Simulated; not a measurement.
# SbLuPd, HSE06: a self-consistent calculation at fixed positions

Program: an electronic-structure code (development build), plane waves with its own PAW datasets. The cell is a known structure type with other elements put in, at an estimated volume. It was generated, and needn't be a real material.

## Input

Lengths are in Å, energies in eV and positions fractional. Keys for the starting density, mixing and convergence are left out.

```yaml
crystal:
  lattice:
    - [0.0, 3.16139576, 3.16139576]
    - [3.16139576, 0.0, 3.16139576]
    - [3.16139576, 3.16139576, 0.0]
  atoms:
    - { symbol: Sb, position: [0.0, 0.0, 0.0] }
    - { symbol: Lu, position: [0.5, 0.5, 0.5] }
    - { symbol: Pd, position: [0.25, 0.25, 0.25], spin: 1.0 }
kpoints:
  mp_grid: { grid: [3, 3, 3], shift: [0, 0, 0] }
magnetization:
  spin_polarized: true
scf:
  occupations: { method: methfessel_paxton, width: 0.0235 }
hamiltonian:
  pseudopotentials: { kind: paw }
  xc: hse06
basis:
  ecutwfc: 420
```

## Result

The hybrid ran on the mesh above. Its free energy and density were then corrected to a 5×5×5 mesh, by adding the change that a PBE run showed between the two meshes.

- Free energy: -28199.8329 eV per cell, -9399.9443 eV per atom (its zero depends on the PAW datasets)
- Valence electrons: 58
- k-points at the start of the run: 4
- Spin: collinear, with every site's spin moment under 0.01 μB

Electrons near each atom are the smooth valence density's integral over a sphere (radii in Å: Sb 1.40, Lu 1.40, Pd 1.40). The spheres may overlap, only waves up to 11 Å⁻¹ are summed, and the values aren't ionic charges.

| Atom | Electrons |
|---|---|
| Sb 1 | 13.36 |
| Lu 2 | 23.00 |
| Pd 3 | 17.71 |

Long-wave Fourier components of the smooth valence density, as its integral over the cell times exp(-iG·r), in electrons:

| h k l | d, Å | Re | Im |
|---|---|---|---|
| 0 1 0 | 3.651 | -8.69 | -13.4 |
| 1 0 0 | 3.651 | -8.69 | -13.4 |
| 0 0 1 | 3.651 | -8.69 | -13.4 |
| 1 1 1 | 3.651 | -8.69 | 13.4 |
| 1 1 0 | 3.161 | 14.8 | 0.00 |
| 0 1 1 | 3.161 | 14.8 | 0.00 |
| 1 0 1 | 3.161 | 14.8 | 0.00 |
| 0 1 -1 | 2.235 | 29.2 | 0.00 |
| 1 0 -1 | 2.235 | 29.2 | 0.00 |
| 1 2 1 | 2.235 | 29.2 | 0.00 |
| 1 -1 0 | 2.235 | 29.2 | 0.00 |
| 2 1 1 | 2.235 | 29.2 | 0.00 |
| 1 1 2 | 2.235 | 29.2 | 0.00 |
| 0 2 1 | 1.906 | -6.46 | 6.75 |

This state isn't known to be the ground state.
